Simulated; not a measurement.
# Ga2Te3, PBE: a self-consistent calculation at fixed positions

Program: an electronic-structure code (development build), plane waves with its own PAW datasets. The cell is a known structure type with other elements put in, then strained and with its atoms displaced. It was generated, and needn't be a real material.

## Input

Lengths are in Å, energies in eV and positions fractional. Keys for the starting density, mixing and convergence are left out.

```yaml
crystal:
  lattice:
    - [3.497962, 6.051125, 0.007312]
    - [-3.47252, 6.036436, -0.001068]
    - [0.00845, 0.003635, 7.045287]
  atoms:
    - { symbol: Ga, position: [0.341898, 0.33421, 0.493077] }
    - { symbol: Ga, position: [0.010245, 0.99355, 0.32764] }
    - { symbol: Te, position: [0.980175, 0.702624, 0.207529] }
    - { symbol: Te, position: [0.354657, 0.991211, 0.21543] }
    - { symbol: Te, position: [0.650021, 0.309914, 0.197467] }
kpoints:
  mp_grid: { grid: [3, 3, 3], shift: [0.5, 0.5, 0.5] }
magnetization:
  spin_polarized: false
scf:
  occupations: { method: fermi_dirac }
  lower_state_search: "off"
hamiltonian:
  pseudopotentials: { kind: paw }
  xc: pbe
basis:
  ecutwfc: 420
```

## Result

- Free energy: -28504.2067 eV per cell, -5700.8413 eV per atom (its zero depends on the PAW datasets)
- Energy extrapolated to zero smearing: -28504.1399 eV per cell
- Valence electrons: 74
- k-points at the start of the run: 14
- Spin: not polarised

Electrons near each atom are the smooth valence density's integral over a sphere (radii in Å: Ga 1.40, Te 1.40). The spheres may overlap, only waves up to 11 Å⁻¹ are summed, and the values aren't ionic charges.

| Atom | Electrons |
|---|---|
| Ga 1 | 11.60 |
| Ga 2 | 12.28 |
| Te 3 | 14.12 |
| Te 4 | 14.01 |
| Te 5 | 14.03 |

Long-wave Fourier components of the smooth valence density, as the integral over the cell of the density times exp(-iG·r), in electrons:

| h k l | d, Å | Re | Im |
|---|---|---|---|
| 0 0 1 | 7.045 | -5.95 | -52.3 |
| 1 0 0 | 6.049 | 2.38 | -8.50 |
| 1 1 0 | 6.044 | 6.24 | 14.7 |
| 0 1 0 | 6.027 | 10.3 | -8.36 |
| 1 0 1 | 4.596 | 0.57 | 3.98 |
| 1 1 1 | 4.590 | 4.97 | -16.7 |
| 1 1 -1 | 4.585 | -3.14 | 1.25 |
| 1 0 -1 | 4.584 | -0.22 | 17.7 |
| 0 1 -1 | 4.583 | -0.49 | 22.2 |
| 0 1 1 | 4.577 | 1.87 | -5.01 |
| 0 0 2 | 3.523 | -23.0 | -7.21 |
| 2 1 0 | 3.495 | 2.48 | 24.0 |
| 1 -1 0 | 3.485 | 5.01 | -28.8 |
| 1 2 0 | 3.482 | 4.65 | -26.9 |

This state isn't known to be the ground state.
